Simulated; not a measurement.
# Lu2I2O2, revPBE: a self-consistent calculation at fixed positions

Program: an electronic-structure code (development build), plane waves with its own PAW datasets. The cell is a slab in vacuum. It was generated, and needn't be a real material.

## Input

Lengths are in Å, energies in eV and positions fractional. Keys for the starting density, mixing and convergence are left out.

```yaml
crystal:
  lattice:
    - [3.843702, 0.0, 0.0]
    - [0.01061, 9.096084, 0.0]
    - [0.0, 0.0, 18.98196019]
  atoms:
    - { symbol: Lu, position: [0.759504, 0.387092, 0.44917296] }
    - { symbol: Lu, position: [0.262736, 0.61568, 0.55220642] }
    - { symbol: I, position: [0.249039, 0.188879, 0.54118714] }
    - { symbol: I, position: [0.744166, 0.818444, 0.44779359] }
    - { symbol: O, position: [0.252016, 0.502668, 0.44835577] }
    - { symbol: O, position: [0.755017, 0.511326, 0.54457762] }
kpoints:
  mp_grid: { grid: [5, 2, 1], shift: [0.5, 0.5, 0.0] }
magnetization:
  spin_polarized: false
scf:
  occupations: { method: fermi_dirac }
  lower_state_search: "off"
hamiltonian:
  pseudopotentials: { kind: paw }
  xc: revpbe
efield:
  axis: 3
  dipole_correction: true
basis:
  ecutwfc: 420
```

## Result

- Free energy: -45665.4951 eV per cell, -7610.9158 eV per atom (its zero depends on the PAW datasets)
- Energy extrapolated to zero smearing: -45665.4914 eV per cell
- Valence electrons: 96
- k-points at the start of the run: 5
- Spin: not polarised

Electrons near each atom are the smooth valence density's integral over a sphere (radii in Å: Lu 1.40, I 1.40, O 0.95). The spheres may overlap, only waves up to 11 Å⁻¹ are summed, and the values aren't ionic charges.

| Atom | Electrons |
|---|---|
| Lu 1 | 22.95 |
| Lu 2 | 22.93 |
| I 3 | 15.13 |
| I 4 | 15.09 |
| O 5 | 5.69 |
| O 6 | 5.74 |

Long-wave Fourier components of the smooth valence density, as the integral over the cell of the density times exp(-iG·r), in electrons:

| h k l | d, Å | Re | Im |
|---|---|---|---|
| 0 0 1 | 18.982 | -90.3 | -1.20 |
| 0 0 2 | 9.491 | 74.5 | 1.99 |
| 0 1 0 | 9.096 | -34.5 | 0.55 |
| 0 1 1 | 8.203 | 31.4 | -0.59 |
| 0 1 -1 | 8.203 | 33.5 | 0.22 |
| 0 1 2 | 6.567 | -24.5 | -0.10 |
| 0 1 -2 | 6.567 | -28.9 | -1.46 |
| 0 0 3 | 6.327 | -51.7 | -2.14 |
| 0 1 3 | 5.194 | 14.8 | 1.29 |
| 0 1 -3 | 5.194 | 21.5 | 2.80 |
| 0 0 4 | 4.745 | 26.1 | 1.61 |
| 0 2 0 | 4.548 | -1.75 | -0.19 |
| 0 2 1 | 4.423 | 20.0 | 0.20 |
| 0 2 -1 | 4.423 | -16.7 | 0.43 |

This state isn't known to be the ground state.
